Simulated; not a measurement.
# Ni4As4Se4, PBE: a self-consistent calculation at fixed positions

Program: an electronic-structure code (development build), plane waves with its own PAW datasets. The cell is a slab in vacuum. It was generated, and needn't be a real material.

## Input

Lengths are in Å, energies in eV and positions fractional. Keys for the starting density, mixing and convergence are left out.

```yaml
crystal:
  lattice:
    - [5.950658, 0.0, 0.0]
    - [-0.506431, -5.840012, 0.0]
    - [0.0, 0.0, 16.686624]
  atoms:
    - { symbol: Ni, position: [0.005714, 0.999465, 0.08669] }
    - { symbol: Ni, position: [0.493287, 0.494183, 0.091016] }
    - { symbol: Ni, position: [0.493275, 0.991801, 0.258933] }
    - { symbol: Ni, position: [0.989975, 0.498605, 0.261127] }
    - { symbol: As, position: [0.616837, 0.611033, 0.302249] }
    - { symbol: As, position: [0.865933, 0.118859, 0.217863] }
    - { symbol: As, position: [0.121273, 0.379451, 0.044885] }
    - { symbol: As, position: [0.370179, 0.874104, 0.127576] }
    - { symbol: Se, position: [0.368963, 0.378523, 0.216471] }
    - { symbol: Se, position: [0.110603, 0.872375, 0.305385] }
    - { symbol: Se, position: [0.873724, 0.618966, 0.131026] }
    - { symbol: Se, position: [0.626339, 0.129119, 0.039205] }
kpoints:
  mp_grid: { grid: [3, 3, 1], shift: [0.5, 0.0, 0.0] }
magnetization:
  spin_polarized: false
scf:
  occupations: { method: fermi_dirac }
  lower_state_search: "off"
hamiltonian:
  pseudopotentials: { kind: paw }
  xc: pbe
basis:
  ecutwfc: 420
```

## Result

- Free energy: -64660.1815 eV per cell, -5388.3485 eV per atom (its zero depends on the PAW datasets)
- Energy extrapolated to zero smearing: -64660.0385 eV per cell
- Valence electrons: 196
- k-points at the start of the run: 5
- Spin: not polarised

Electrons near each atom are the smooth valence density's integral over a sphere (radii in Å: Ni 1.38, As 1.40, Se 1.40). The spheres may overlap, only waves up to 11 Å⁻¹ are summed, and the values aren't ionic charges.

| Atom | Electrons |
|---|---|
| Ni 1 | 17.67 |
| Ni 2 | 17.76 |
| Ni 3 | 17.65 |
| Ni 4 | 17.70 |
| As 5 | 13.93 |
| As 6 | 13.99 |
| As 7 | 13.92 |
| As 8 | 13.99 |
| Se 9 | 15.13 |
| Se 10 | 14.98 |
| Se 11 | 15.07 |
| Se 12 | 14.95 |

Long-wave Fourier components of the smooth valence density, as its integral over the cell times exp(-iG·r), in electrons:

| h k l | d, Å | Re | Im |
|---|---|---|---|
| 0 0 1 | 16.687 | 74.5 | -143 |
| 0 0 2 | 8.343 | -44.9 | -63.8 |
| 1 0 0 | 5.928 | 0.73 | -0.25 |
| 0 1 0 | 5.840 | -1.69 | -0.26 |
| 1 0 1 | 5.586 | -1.47 | -0.62 |
| 1 0 -1 | 5.586 | -0.26 | 0.98 |
| 0 0 3 | 5.562 | 8.34 | -0.79 |
| 0 1 1 | 5.512 | 8.19 | -13.6 |
| 0 1 -1 | 5.512 | -8.51 | -18.4 |
| 1 0 2 | 4.833 | -0.95 | 1.32 |
| 1 0 -2 | 4.833 | 0.54 | -0.78 |
| 0 1 2 | 4.784 | -7.51 | -13.3 |
| 0 1 -2 | 4.784 | 12.6 | -17.3 |
| 1 -1 0 | 4.353 | -0.33 | -3.28 |

This state isn't known to be the ground state.
